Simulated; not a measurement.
# Pd2Si2Th, PBE: a self-consistent calculation at fixed positions

Program: an electronic-structure code (development build), plane waves with its own PAW datasets. The cell is strained, with displaced atoms. It was generated, and needn't be a real material.

## Input

Lengths are in Å, energies in eV and positions fractional. Keys for the starting density, mixing and convergence are left out.

```yaml
crystal:
  lattice:
    - [0.019591, 4.165771, 0.002741]
    - [4.159427, 0.019591, -0.005323]
    - [2.095815, 2.089434, -4.976759]
  atoms:
    - { symbol: Pd, position: [0.731481, 0.256437, 0.512363] }
    - { symbol: Pd, position: [0.245788, 0.742892, 0.49941] }
    - { symbol: Si, position: [0.366721, 0.376853, 0.26041] }
    - { symbol: Si, position: [0.629515, 0.635878, 0.749235] }
    - { symbol: Th, position: [0.004156, 0.010467, 0.989183] }
kpoints:
  mp_grid: { grid: [5, 5, 4], shift: [0.5, 0.0, 0.0] }
magnetization:
  spin_polarized: false
scf:
  occupations: { method: fermi_dirac }
  lower_state_search: "off"
hamiltonian:
  pseudopotentials: { kind: paw }
  xc: pbe
basis:
  ecutwfc: 420
```

## Result

- Free energy: -28455.3981 eV per cell, -5691.0796 eV per atom (its zero depends on the PAW datasets)
- Energy extrapolated to zero smearing: -28455.3604 eV per cell
- Valence electrons: 56
- k-points at the start of the run: 51
- Spin: not polarised

Electrons near each atom are the smooth valence density's integral over a sphere (radii in Å: Pd 1.40, Si 1.40, Th 1.40). The spheres may overlap, only waves up to 11 Å⁻¹ are summed, and the values aren't ionic charges.

| Atom | Electrons |
|---|---|
| Pd 1 | 17.70 |
| Pd 2 | 17.70 |
| Si 3 | 3.77 |
| Si 4 | 3.81 |
| Th 5 | 8.52 |

Long-wave Fourier components of the smooth valence density, as its integral over the cell times exp(-iG·r), in electrons:

| h k l | d, Å | Re | Im |
|---|---|---|---|
| 0 0 1 | 4.976 | -22.9 | 1.66 |
| 1 0 0 | 3.844 | 1.99 | -0.27 |
| 0 1 1 | 3.841 | 5.41 | 0.12 |
| 1 0 1 | 3.841 | 3.21 | 0.30 |
| 0 1 0 | 3.834 | 2.00 | -0.28 |
| 1 1 1 | 2.957 | -17.3 | -1.07 |
| 1 -1 0 | 2.929 | -17.2 | -1.34 |
| 0 1 2 | 2.596 | 1.06 | 0.28 |
| 1 0 -1 | 2.596 | 5.37 | -0.02 |
| 1 0 2 | 2.593 | 4.32 | 0.24 |
| 0 1 -1 | 2.590 | 3.60 | -0.36 |
| 1 1 2 | 2.543 | 22.5 | 0.12 |
| 1 1 0 | 2.541 | 22.3 | 1.26 |
| 1 -1 -1 | 2.527 | 22.0 | 2.02 |

This state isn't known to be the ground state.
